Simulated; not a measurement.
# Nb2C2, PBE: a self-consistent calculation at fixed positions

Program: an electronic-structure code (development build), plane waves with its own PAW datasets. The cell is a known structure type with other elements put in, at an estimated volume. It was generated, and needn't be a real material.

## Input

Lengths are in Å, energies in eV and positions fractional. Keys for the starting density, mixing and convergence are left out.

```yaml
crystal:
  lattice:
    - [3.05990938, 0.0, 0.0]
    - [-1.52995419, 2.64996068, 0.0]
    - [0.0, 0.0, 4.97904734]
  atoms:
    - { symbol: Nb, position: [0.3333, 0.6667, 0.0], spin: 1, spin_axis: [0.94344, -0.28634, -0.16709] }
    - { symbol: Nb, position: [0.6666, 0.3333, 0.5], spin: 1, spin_axis: [-0.64431, 0.47977, 0.59555] }
    - { symbol: C, position: [0.3333, 0.6667, 0.375] }
    - { symbol: C, position: [0.6666, 0.3333, 0.875] }
kpoints:
  mp_grid: { grid: [7, 7, 4], shift: [0.0, 0.0, 0.5] }
magnetization:
  noncollinear: true
  spin_orbit: false
scf:
  occupations: { method: cold, width: 0.0108 }
hamiltonian:
  pseudopotentials: { kind: paw }
  xc: pbe
basis:
  ecutwfc: 420
```

## Result

- Free energy: -9601.3523 eV per cell, -2400.3381 eV per atom (its zero depends on the PAW datasets)
- Energy extrapolated to zero smearing: -9601.3523 eV per cell
- Valence electrons: 34
- k-points at the start of the run: 32
- Spin: spinor wavefunctions, with every site's spin moment under 0.01 μB

Electrons near each atom are the smooth valence density's integral over a sphere (radii in Å: Nb 1.40, C 1.06). The spheres may overlap, only waves up to 11 Å⁻¹ are summed, and the values aren't ionic charges.

| Atom | Electrons |
|---|---|
| Nb 1 | 13.01 |
| Nb 2 | 13.01 |
| C 3 | 4.82 |
| C 4 | 4.82 |

Long-wave Fourier components of the smooth valence density, as its integral over the cell times exp(-iG·r), in electrons:

| h k l | d, Å | Re | Im |
|---|---|---|---|
| 0 1 0 | 2.650 | -8.14 | 0.00 |
| 1 0 0 | 2.650 | -8.14 | 0.00 |
| 1 -1 0 | 2.650 | -8.14 | 0.00 |
| 0 0 2 | 2.490 | 10.9 | 4.08 |
| 0 1 1 | 2.339 | 2.25 | 6.35 |
| 0 1 -1 | 2.339 | -2.25 | 6.35 |
| 1 0 1 | 2.339 | -2.24 | -6.35 |
| 1 0 -1 | 2.339 | 2.25 | -6.35 |
| 1 -1 1 | 2.339 | 2.24 | 6.35 |
| 1 -1 -1 | 2.339 | -2.25 | 6.35 |
| 0 1 2 | 1.814 | -3.09 | -1.02 |
| 0 1 -2 | 1.814 | -3.09 | 1.02 |
| 1 0 2 | 1.814 | -3.09 | -1.02 |
| 1 0 -2 | 1.814 | -3.09 | 1.02 |

This state isn't known to be the ground state.
